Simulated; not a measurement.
# Fe4P2O10, PBE +U: a self-consistent calculation at fixed positions

Program: an electronic-structure code (development build), plane waves with its own PAW datasets. The cell is strained, with displaced atoms. It was generated, and needn't be a real material.

## Input

Lengths are in Å, energies in eV and positions fractional. Keys for the starting density, mixing and convergence are left out.

```yaml
crystal:
  lattice:
    - [0.139381, 5.271978, 0.016673]
    - [5.241353, 0.139381, 0.007707]
    - [2.681372, 2.686221, -6.124987]
  atoms:
    - { symbol: Fe, position: [0.493687, 0.530675, 0.973124] }
    - { symbol: Fe, position: [0.442433, 0.994426, 0.508255] }
    - { symbol: Fe, position: [0.013396, 0.507252, 0.995973] }
    - { symbol: Fe, position: [0.526976, 0.510406, 0.480783] }
    - { symbol: P, position: [0.883483, 0.095456, 0.740152] }
    - { symbol: P, position: [0.109365, 0.880287, 0.2552] }
    - { symbol: O, position: [0.279605, 0.798123, 0.398209] }
    - { symbol: O, position: [0.859149, 0.80846, 0.880872] }
    - { symbol: O, position: [0.835475, 0.840843, 0.378875] }
    - { symbol: O, position: [0.812354, 0.329837, 0.863681] }
    - { symbol: O, position: [0.712195, 0.182851, 0.610888] }
    - { symbol: O, position: [0.187377, 0.732942, 0.096732] }
    - { symbol: O, position: [0.149663, 0.179045, 0.639457] }
    - { symbol: O, position: [0.150376, 0.184542, 0.126116] }
    - { symbol: O, position: [0.596873, 0.371828, 0.255073] }
    - { symbol: O, position: [0.364505, 0.64831, 0.750636] }
kpoints:
  mp_grid: { grid: [4, 4, 3], shift: [0.0, 0.0, 0.5] }
magnetization:
  spin_polarized: true
scf:
  occupations: { method: fermi_dirac, width: 0.1209 }
hamiltonian:
  pseudopotentials: { kind: paw }
  xc: pbe
  hubbard:
    projectors: all-electron-ortho-atomic
    sites: [{ species: Fe, l: d, u_eff: 2.49 }]
basis:
  ecutwfc: 420
```

## Result

- Free energy: -25099.3741 eV per cell, -1568.7109 eV per atom (its zero depends on the PAW datasets)
- Energy extrapolated to zero smearing: -25099.3463 eV per cell
- Valence electrons: 134
- k-points at the start of the run: 26
- Spin: collinear
- Total spin moment of the cell: about 0.1 μB

Electrons near each atom are the smooth valence density's integral over a sphere (radii in Å: Fe 1.40, P 1.39, O 0.95). The spheres may overlap, only waves up to 11 Å⁻¹ are summed, and the values aren't ionic charges. The spin moments are the program's own, from other spheres that don't overlap.

| Atom | Electrons | Spin moment, μB |
|---|---|---|
| Fe 1 | 15.86 | 3.41 |
| Fe 2 | 16.02 | -3.59 |
| Fe 3 | 16.42 | 3.49 |
| Fe 4 | 15.66 | -3.42 |
| P 5 | 11.31 | 0.00 |
| P 6 | 11.18 | 0.00 |
| O 7 | 5.99 | -0.10 |
| O 8 | 6.13 | 0.07 |
| O 9 | 6.16 | -0.05 |
| O 10 | 5.80 | 0.12 |
| O 11 | 6.01 | -0.05 |
| O 12 | 5.98 | 0.08 |
| O 13 | 6.24 | -0.07 |
| O 14 | 6.04 | 0.10 |
| O 15 | 5.70 | -0.09 |
| O 16 | 5.81 | 0.03 |

Long-wave Fourier components of the smooth valence density, as its integral over the cell times exp(-iG·r), in electrons:

| h k l | d, Å | Re | Im |
|---|---|---|---|
| 0 0 1 | 6.137 | -0.68 | 3.34 |
| 1 0 0 | 4.851 | -15.1 | -4.98 |
| 1 0 1 | 4.829 | 22.8 | 0.08 |
| 0 1 0 | 4.821 | -19.2 | 5.88 |
| 0 1 1 | 4.811 | -24.7 | 1.86 |
| 1 1 1 | 3.816 | 0.45 | 5.42 |
| 1 -1 0 | 3.618 | 0.77 | -3.02 |
| 1 1 0 | 3.250 | 19.6 | -7.24 |
| 1 0 -1 | 3.241 | 33.7 | -1.06 |
| 1 1 2 | 3.231 | -15.2 | 1.21 |
| 0 1 -1 | 3.228 | -33.9 | 3.54 |
| 1 0 2 | 3.221 | -32.7 | -9.31 |
| 0 1 2 | 3.220 | -35.9 | -3.41 |
| 1 -1 -1 | 3.120 | 12.5 | 8.33 |

This state isn't known to be the ground state.
